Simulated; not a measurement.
# Au2Na2Sb2, a composed functional: a self-consistent calculation at fixed positions

Program: an electronic-structure code (development build), plane waves with its own PAW datasets. The cell is a known structure type with other elements put in, then strained and with its atoms displaced. It was generated, and needn't be a real material.

## Input

Lengths are in Å, energies in eV and positions fractional. Keys for the starting density, mixing and convergence are left out.

```yaml
crystal:
  lattice:
    - [2.309771, 3.871066, -0.089101]
    - [-2.180461, 3.796409, -0.12639]
    - [0.069406, -0.231572, 8.490941]
  atoms:
    - { symbol: Au, position: [0.046026, 0.004587, 0.005582] }
    - { symbol: Au, position: [0.993256, 0.999564, 0.508496] }
    - { symbol: Na, position: [0.346187, 0.322561, 0.249445] }
    - { symbol: Na, position: [0.676602, 0.657279, 0.744097] }
    - { symbol: Sb, position: [0.332407, 0.338303, 0.742573] }
    - { symbol: Sb, position: [0.670022, 0.641135, 0.242005] }
kpoints:
  mp_grid: { grid: [5, 5, 2], shift: [0.0, 0.0, 0.0] }
magnetization:
  spin_polarized: false
scf:
  occupations: { method: gaussian, width: 0.1186 }
  lower_state_search: "off"
hamiltonian:
  pseudopotentials: { kind: paw }
  xc: { exchange: r2scan, correlation: pbe }
basis:
  ecutwfc: 500
```

## Result

- Free energy: -42294.6149 eV per cell, -7049.1025 eV per atom (its zero depends on the PAW datasets)
- Energy extrapolated to zero smearing: -42294.6025 eV per cell
- Valence electrons: 86
- k-points at the start of the run: 26
- Spin: not polarised

Electrons near each atom are the smooth valence density's integral over a sphere (radii in Å: Au 1.40, Na 1.40, Sb 1.40). The spheres may overlap, only waves up to 11 Å⁻¹ are summed, and the values aren't ionic charges.

| Atom | Electrons |
|---|---|
| Au 1 | 17.63 |
| Au 2 | 17.63 |
| Na 3 | 8.66 |
| Na 4 | 8.65 |
| Sb 5 | 13.05 |
| Sb 6 | 13.05 |

Long-wave Fourier components of the smooth valence density, as its integral over the cell times exp(-iG·r), in electrons:

| h k l | d, Å | Re | Im |
|---|---|---|---|
| 0 0 1 | 8.480 | -0.22 | 0.32 |
| 0 0 2 | 4.240 | -7.84 | -5.40 |
| 1 0 0 | 3.931 | 10.0 | -2.84 |
| 1 1 0 | 3.828 | 11.2 | -4.20 |
| 0 1 0 | 3.815 | 8.62 | -1.61 |
| 1 0 -1 | 3.584 | -5.71 | -4.83 |
| 1 1 -1 | 3.564 | 5.55 | -4.55 |
| 1 0 1 | 3.549 | 4.77 | -2.80 |
| 0 1 -1 | 3.537 | -3.97 | -0.41 |
| 0 1 1 | 3.425 | 3.89 | 0.61 |
| 1 1 1 | 3.418 | -6.21 | -6.12 |
| 1 1 -2 | 2.924 | 36.8 | -1.75 |
| 1 0 -2 | 2.901 | 36.9 | -2.34 |
| 0 1 -2 | 2.899 | 38.7 | 1.54 |

This state isn't known to be the ground state.
